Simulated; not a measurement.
# H2Si2Ga2Ca2, PBE: a self-consistent calculation at fixed positions

Program: an electronic-structure code (development build), plane waves with its own PAW datasets. The cell is disordered. It was generated, and needn't be a real material.

## Input

Lengths are in Å, energies in eV and positions fractional. Keys for the starting density, mixing and convergence are left out.

```yaml
crystal:
  lattice:
    - [6.187384, -0.382821, 0.053119]
    - [1.018421, 4.373504, -1.523032]
    - [1.035968, 0.622043, 5.440618]
  atoms:
    - { symbol: H, position: [0.694968, 0.870562, 0.669868] }
    - { symbol: H, position: [0.042854, 0.952615, 0.190658] }
    - { symbol: Si, position: [0.921306, 0.784883, 0.897542] }
    - { symbol: Si, position: [0.298562, 0.667881, 0.588354] }
    - { symbol: Ga, position: [0.322129, 0.136142, 0.894417] }
    - { symbol: Ga, position: [0.555392, 0.569759, 0.903008] }
    - { symbol: Ca, position: [0.54304, 0.070429, 0.336934] }
    - { symbol: Ca, position: [0.94784, 0.487292, 0.331189] }
kpoints:
  mp_grid: { grid: [3, 4, 4], shift: [0.0, 0.0, 0.5] }
magnetization:
  spin_polarized: false
scf:
  occupations: { method: fermi_dirac }
  lower_state_search: "off"
hamiltonian:
  pseudopotentials: { kind: paw }
  xc: pbe
basis:
  ecutwfc: 420
```

## Result

- Free energy: -12501.9569 eV per cell, -1562.7446 eV per atom (its zero depends on the PAW datasets)
- Energy extrapolated to zero smearing: -12501.8963 eV per cell
- Valence electrons: 56
- k-points at the start of the run: 24
- Spin: not polarised

Electrons near each atom are the smooth valence density's integral over a sphere (radii in Å: H 0.66, Si 1.40, Ga 1.40, Ca 1.40). The spheres may overlap, only waves up to 11 Å⁻¹ are summed, and the values aren't ionic charges.

| Atom | Electrons |
|---|---|
| H 1 | 0.59 |
| H 2 | 0.58 |
| Si 3 | 3.10 |
| Si 4 | 3.22 |
| Ga 5 | 11.90 |
| Ga 6 | 11.92 |
| Ca 7 | 8.53 |
| Ca 8 | 8.44 |

Long-wave Fourier components of the smooth valence density, as its integral over the cell times exp(-iG·r), in electrons:

| h k l | d, Å | Re | Im |
|---|---|---|---|
| 1 0 0 | 5.976 | -14.0 | -2.52 |
| 0 0 1 | 5.358 | 10.1 | 2.83 |
| 0 1 0 | 4.585 | -2.63 | -2.13 |
| 1 0 1 | 4.511 | -2.04 | -13.3 |
| 1 1 0 | 4.032 | -12.8 | -5.57 |
| 0 1 -1 | 3.902 | 1.73 | 0.03 |
| 1 0 -1 | 3.615 | -15.1 | 3.80 |
| 1 -1 0 | 3.340 | 2.37 | -10.1 |
| 1 1 -1 | 3.274 | -3.06 | -13.8 |
| 1 -1 1 | 3.261 | 19.9 | 10.5 |
| 0 1 1 | 3.176 | -3.21 | -1.88 |
| 1 1 1 | 3.172 | 7.94 | -1.74 |
| 2 0 0 | 2.988 | 10.4 | 2.56 |
| 2 0 1 | 2.893 | -3.06 | -7.37 |

This state isn't known to be the ground state.
